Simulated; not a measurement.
# CsBr, PBE: a self-consistent calculation at fixed positions

Program: an electronic-structure code (development build), plane waves with its own PAW datasets. The cell is a known structure type with other elements put in, at an estimated volume. It was generated, and needn't be a real material.

## Input

Lengths are in Å, energies in eV and positions fractional. Keys for the starting density, mixing and convergence are left out.

```yaml
crystal:
  lattice:
    - [0.0, 3.313184, 3.313184]
    - [3.313184, 0.0, 3.313184]
    - [3.313184, 3.313184, 0.0]
  atoms:
    - { symbol: Cs, position: [0.0, 0.0, 0.0] }
    - { symbol: Br, position: [0.5, 0.5, 0.5] }
kpoints:
  mp_grid: { grid: [5, 5, 5], shift: [0.0, 0.0, 0.0] }
magnetization:
  spin_polarized: false
scf:
  occupations: { method: fermi_dirac }
  lower_state_search: "off"
hamiltonian:
  pseudopotentials: { kind: paw }
  xc: pbe
basis:
  ecutwfc: 420
```

## Result

- Free energy: -8457.0667 eV per cell, -4228.5334 eV per atom (its zero depends on the PAW datasets)
- Energy extrapolated to zero smearing: -8457.0667 eV per cell
- Valence electrons: 16
- k-points at the start of the run: 10
- Spin: not polarised

Electrons near each atom are the smooth valence density's integral over a sphere (radii in Å: Cs 1.40, Br 1.40). The spheres may overlap, only waves up to 11 Å⁻¹ are summed, and the values aren't ionic charges.

| Atom | Electrons |
|---|---|
| Cs 1 | 6.75 |
| Br 2 | 6.18 |

Long-wave Fourier components of the smooth valence density, as its integral over the cell times exp(-iG·r), in electrons:

| h k l | d, Å | Re | Im |
|---|---|---|---|
| 0 1 0 | 3.826 | 0.27 | 0.00 |
| 1 0 0 | 3.826 | 0.27 | 0.00 |
| 0 0 1 | 3.826 | 0.27 | 0.00 |
| 1 1 1 | 3.826 | 0.27 | 0.00 |
| 0 1 1 | 3.313 | 7.11 | 0.00 |
| 1 0 1 | 3.313 | 7.11 | 0.00 |
| 1 1 0 | 3.313 | 7.11 | 0.00 |
| 0 1 -1 | 2.343 | 2.98 | 0.00 |
| 1 0 -1 | 2.343 | 2.98 | 0.00 |
| 1 2 1 | 2.343 | 2.98 | 0.00 |
| 1 -1 0 | 2.343 | 2.98 | 0.00 |
| 2 1 1 | 2.343 | 2.98 | 0.00 |
| 1 1 2 | 2.343 | 2.98 | 0.00 |
| 0 1 2 | 1.998 | -0.11 | 0.00 |

This state isn't known to be the ground state.
